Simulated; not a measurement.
# S2NiLi, BLYP: a self-consistent calculation at fixed positions

Program: an electronic-structure code (development build), plane waves with its own PAW datasets. The cell is a known structure type with other elements put in, at an estimated volume. It was generated, and needn't be a real material.

## Input

Lengths are in Å, energies in eV and positions fractional. Keys for the starting density, mixing and convergence are left out.

```yaml
crystal:
  lattice:
    - [1.65087145, 2.85938673, 0.0]
    - [-1.65087145, 2.85938673, 0.0]
    - [0.0, -1.90625815, 5.49430458]
  atoms:
    - { symbol: S, position: [0.2268, 0.2268, 0.6804] }
    - { symbol: S, position: [0.7732, 0.7732, 0.3196] }
    - { symbol: Ni, position: [0.0, 0.0, 0.0] }
    - { symbol: Li, position: [0.5, 0.5, 0.5] }
kpoints:
  mp_grid: { grid: [6, 6, 4], shift: [0.5, 0.5, 0.5] }
magnetization:
  spin_polarized: false
scf:
  occupations: { method: fermi_dirac, width: 0.0799 }
  lower_state_search: "off"
hamiltonian:
  pseudopotentials: { kind: paw }
  xc: blyp
basis:
  ecutwfc: 420
```

## Result

- Free energy: -7866.0122 eV per cell, -1966.5030 eV per atom (its zero depends on the PAW datasets)
- Energy extrapolated to zero smearing: -7865.9823 eV per cell
- Valence electrons: 33
- k-points at the start of the run: 42
- Spin: not polarised

Electrons near each atom are the smooth valence density's integral over a sphere (radii in Å: S 1.32, Ni 1.38, Li 1.40). The spheres may overlap, only waves up to 11 Å⁻¹ are summed, and the values aren't ionic charges.

| Atom | Electrons |
|---|---|
| S 1 | 5.41 |
| S 2 | 5.41 |
| Ni 3 | 17.22 |
| Li 4 | 4.49 |

Long-wave Fourier components of the smooth valence density, as its integral over the cell times exp(-iG·r), in electrons:

| h k l | d, Å | Re | Im |
|---|---|---|---|
| 0 0 1 | 5.494 | 9.86 | 0.00 |
| 1 0 0 | 2.817 | 12.0 | 0.00 |
| 1 1 -1 | 2.817 | 12.0 | 0.00 |
| 0 1 0 | 2.817 | 12.0 | 0.00 |
| 0 0 2 | 2.747 | 11.9 | 0.00 |
| 1 0 -1 | 2.701 | 10.6 | 0.00 |
| 0 1 -1 | 2.701 | 10.6 | 0.00 |
| 1 1 0 | 2.701 | 10.5 | 0.00 |
| 1 0 1 | 2.349 | 16.0 | 0.00 |
| 0 1 1 | 2.349 | 16.0 | 0.00 |
| 1 1 -2 | 2.349 | 16.0 | 0.00 |
| 1 0 -2 | 2.160 | 11.2 | 0.00 |
| 0 1 -2 | 2.160 | 11.2 | 0.00 |
| 1 1 1 | 2.160 | 11.2 | 0.00 |

This state isn't known to be the ground state.
